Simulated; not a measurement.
# NGeCa3, revPBE: a self-consistent calculation at fixed positions

Program: an electronic-structure code (development build), plane waves with its own PAW datasets. The cell is disordered. It was generated, and needn't be a real material.

## Input

Lengths are in Å, energies in eV and positions fractional. Keys for the starting density, mixing and convergence are left out.

```yaml
crystal:
  lattice:
    - [4.799611, 0.599192, -0.02876]
    - [-0.01251, 4.733857, 1.008841]
    - [0.363605, 0.101913, 5.350742]
  atoms:
    - { symbol: "N", position: [0.808863, 0.3838, 0.551022] }
    - { symbol: Ge, position: [0.584124, 0.843355, 0.226356] }
    - { symbol: Ca, position: [0.964933, 0.858248, 0.785427] }
    - { symbol: Ca, position: [0.046596, 0.156798, 0.224228] }
    - { symbol: Ca, position: [0.511375, 0.443044, 0.920376] }
kpoints:
  mp_grid: { grid: [4, 4, 4], shift: [0.5, 0.5, 0.0] }
magnetization:
  spin_polarized: false
scf:
  occupations: { method: fermi_dirac, width: 0.0122 }
  lower_state_search: "off"
hamiltonian:
  pseudopotentials: { kind: paw }
  xc: revpbe
basis:
  ecutwfc: 420
```

## Result

- Free energy: -10142.2274 eV per cell, -2028.4455 eV per atom (its zero depends on the PAW datasets)
- Energy extrapolated to zero smearing: -10142.2263 eV per cell
- Valence electrons: 49
- k-points at the start of the run: 32
- Spin: not polarised

Electrons near each atom are the smooth valence density's integral over a sphere (radii in Å: N 1.02, Ge 1.40, Ca 1.40). The spheres may overlap, only waves up to 11 Å⁻¹ are summed, and the values aren't ionic charges.

| Atom | Electrons |
|---|---|
| N 1 | 4.48 |
| Ge 2 | 12.89 |
| Ca 3 | 8.50 |
| Ca 4 | 8.61 |
| Ca 5 | 8.59 |

Long-wave Fourier components of the smooth valence density, as its integral over the cell times exp(-iG·r), in electrons:

| h k l | d, Å | Re | Im |
|---|---|---|---|
| 0 0 1 | 5.221 | 7.36 | -7.04 |
| 1 0 0 | 4.800 | -1.69 | 10.3 |
| 0 1 0 | 4.688 | 5.13 | 3.82 |
| 0 1 1 | 3.949 | 0.41 | -7.43 |
| 1 0 1 | 3.603 | -5.32 | 4.35 |
| 1 1 0 | 3.547 | 2.57 | -6.91 |
| 1 0 -1 | 3.468 | -6.54 | -8.49 |
| 1 1 1 | 3.243 | -11.6 | 17.2 |
| 1 -1 0 | 3.189 | 10.5 | 6.07 |
| 0 1 -1 | 3.159 | -0.86 | 10.8 |
| 1 -1 -1 | 2.886 | -8.85 | -1.46 |
| 1 1 -1 | 2.699 | 15.8 | -7.89 |
| 0 0 2 | 2.611 | -12.5 | 0.24 |
| 1 -1 1 | 2.582 | 24.1 | 2.48 |

This state isn't known to be the ground state.
